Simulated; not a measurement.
# ErPt2Ge2, PBE: a self-consistent calculation at fixed positions

Program: an electronic-structure code (development build), plane waves with its own PAW datasets. The cell is a known structure type with other elements put in, then strained and with its atoms displaced. It was generated, and needn't be a real material.

## Input

Lengths are in Å, energies in eV and positions fractional. Keys for the starting density, mixing and convergence are left out.

```yaml
crystal:
  lattice:
    - [-0.029869, 4.253049, -0.054448]
    - [4.160356, -0.029869, 0.048711]
    - [2.007947, 2.175635, -4.918415]
  atoms:
    - { symbol: Er, position: [0.990987, 0.995478, 0.003816] }
    - { symbol: Pt, position: [0.759428, 0.255244, 0.495731] }
    - { symbol: Pt, position: [0.256231, 0.756543, 0.503081] }
    - { symbol: Ge, position: [0.355537, 0.378797, 0.250777] }
    - { symbol: Ge, position: [0.626036, 0.632092, 0.747895] }
kpoints:
  mp_grid: { grid: [5, 5, 4], shift: [0.5, 0.5, 0.0] }
magnetization:
  spin_polarized: false
scf:
  occupations: { method: fermi_dirac }
  lower_state_search: "off"
hamiltonian:
  pseudopotentials: { kind: paw }
  xc: pbe
basis:
  ecutwfc: 420
```

## Result

- Free energy: -45725.4046 eV per cell, -9145.0809 eV per atom (its zero depends on the PAW datasets)
- Energy extrapolated to zero smearing: -45725.0978 eV per cell
- Valence electrons: 86
- k-points at the start of the run: 51
- Spin: not polarised

Electrons near each atom are the smooth valence density's integral over a sphere (radii in Å: Er 1.40, Pt 1.40, Ge 1.40). The spheres may overlap, only waves up to 11 Å⁻¹ are summed, and the values aren't ionic charges.

| Atom | Electrons |
|---|---|
| Er 1 | 20.03 |
| Pt 2 | 17.36 |
| Pt 3 | 17.33 |
| Ge 4 | 13.60 |
| Ge 5 | 13.57 |

Long-wave Fourier components of the smooth valence density, as its integral over the cell times exp(-iG·r), in electrons:

| h k l | d, Å | Re | Im |
|---|---|---|---|
| 0 0 1 | 4.913 | -11.4 | -0.55 |
| 1 0 1 | 3.939 | 0.78 | -0.48 |
| 1 0 0 | 3.866 | 2.53 | 0.10 |
| 0 1 0 | 3.862 | 1.49 | 1.00 |
| 0 1 1 | 3.799 | 0.48 | 0.56 |
| 1 -1 0 | 2.994 | 12.0 | 2.47 |
| 1 1 1 | 2.953 | 12.1 | 3.20 |
| 1 0 2 | 2.627 | 24.5 | 0.94 |
| 0 1 -1 | 2.603 | 26.2 | 0.19 |
| 1 -1 1 | 2.597 | 32.6 | -0.04 |
| 1 0 -1 | 2.563 | 25.6 | 1.79 |
| 0 1 2 | 2.545 | 26.2 | -0.60 |
| 1 1 2 | 2.533 | 31.9 | -0.93 |
| 1 1 0 | 2.530 | 29.5 | -0.52 |

This state isn't known to be the ground state.
